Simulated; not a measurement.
# Cu2ZnSnS4, r2SCAN: a self-consistent calculation at fixed positions

Program: an electronic-structure code (development build), plane waves with its own PAW datasets. The cell matches entry 4328658 of the Crystallography Open Database, at 1.043 times its volume per atom.

## Input

Lengths are in Å, energies in eV and positions fractional. Keys for the starting density, mixing and convergence are left out.

```yaml
crystal:
  lattice:
    - [0.0, 5.510359, 0.0]
    - [5.510359, 0.0, 0.0]
    - [2.755179, 2.755179, -5.500827]
  atoms:
    - { symbol: Cu, position: [0.0, 0.0, 0.0] }
    - { symbol: Cu, position: [0.75, 0.25, 0.5] }
    - { symbol: Zn, position: [0.25, 0.75, 0.5] }
    - { symbol: Sn, position: [0.5, 0.5, 0.0] }
    - { symbol: S, position: [0.37161, 0.88441, 0.74358] }
    - { symbol: S, position: [0.11559, 0.11519, 0.25642] }
    - { symbol: S, position: [0.88481, 0.37201, 0.74358] }
    - { symbol: S, position: [0.62799, 0.62839, 0.25642] }
kpoints:
  mp_grid: { grid: [4, 4, 3], shift: [0.5, 0.5, 0.5] }
magnetization:
  spin_polarized: false
scf:
  occupations: { method: fermi_dirac }
  lower_state_search: "off"
hamiltonian:
  pseudopotentials: { kind: paw }
  xc: r2scan
basis:
  ecutwfc: 500
```

## Result

- Free energy: -26254.5263 eV per cell, -3281.8158 eV per atom (its zero depends on the PAW datasets)
- Energy extrapolated to zero smearing: -26254.5254 eV per cell
- Valence electrons: 88
- k-points at the start of the run: 24
- Spin: not polarised

Electrons near each atom are the smooth valence density's integral over a sphere (radii in Å: Cu 1.40, Zn 1.40, Sn 1.40, S 1.32). The spheres may overlap, only waves up to 11 Å⁻¹ are summed, and the values aren't ionic charges.

| Atom | Electrons |
|---|---|
| Cu 1 | 18.57 |
| Cu 2 | 18.58 |
| Zn 3 | 11.37 |
| Sn 4 | 12.30 |
| S 5 | 5.42 |
| S 6 | 5.42 |
| S 7 | 5.42 |
| S 8 | 5.42 |

Long-wave Fourier components of the smooth valence density, as its integral over the cell times exp(-iG·r), in electrons:

| h k l | d, Å | Re | Im |
|---|---|---|---|
| 0 0 1 | 5.501 | 0.15 | 0.00 |
| 0 1 0 | 4.927 | 6.60 | -6.79 |
| 1 0 0 | 4.927 | 6.60 | 6.79 |
| 0 1 1 | 4.927 | 6.60 | 6.79 |
| 1 0 1 | 4.927 | 6.60 | -6.79 |
| 1 1 1 | 3.896 | 0.20 | 0.00 |
| 1 -1 0 | 3.896 | 0.20 | 0.00 |
| 1 1 0 | 3.180 | 47.0 | -11.6 |
| 1 1 2 | 3.180 | 47.0 | 11.6 |
| 1 -1 1 | 3.180 | 47.0 | -11.5 |
| 1 -1 -1 | 3.180 | 47.0 | 11.5 |
| 0 1 2 | 3.053 | 6.28 | -6.26 |
| 0 1 -1 | 3.053 | 6.28 | 6.26 |
| 1 0 2 | 3.053 | 6.28 | 6.26 |

This state isn't known to be the ground state.
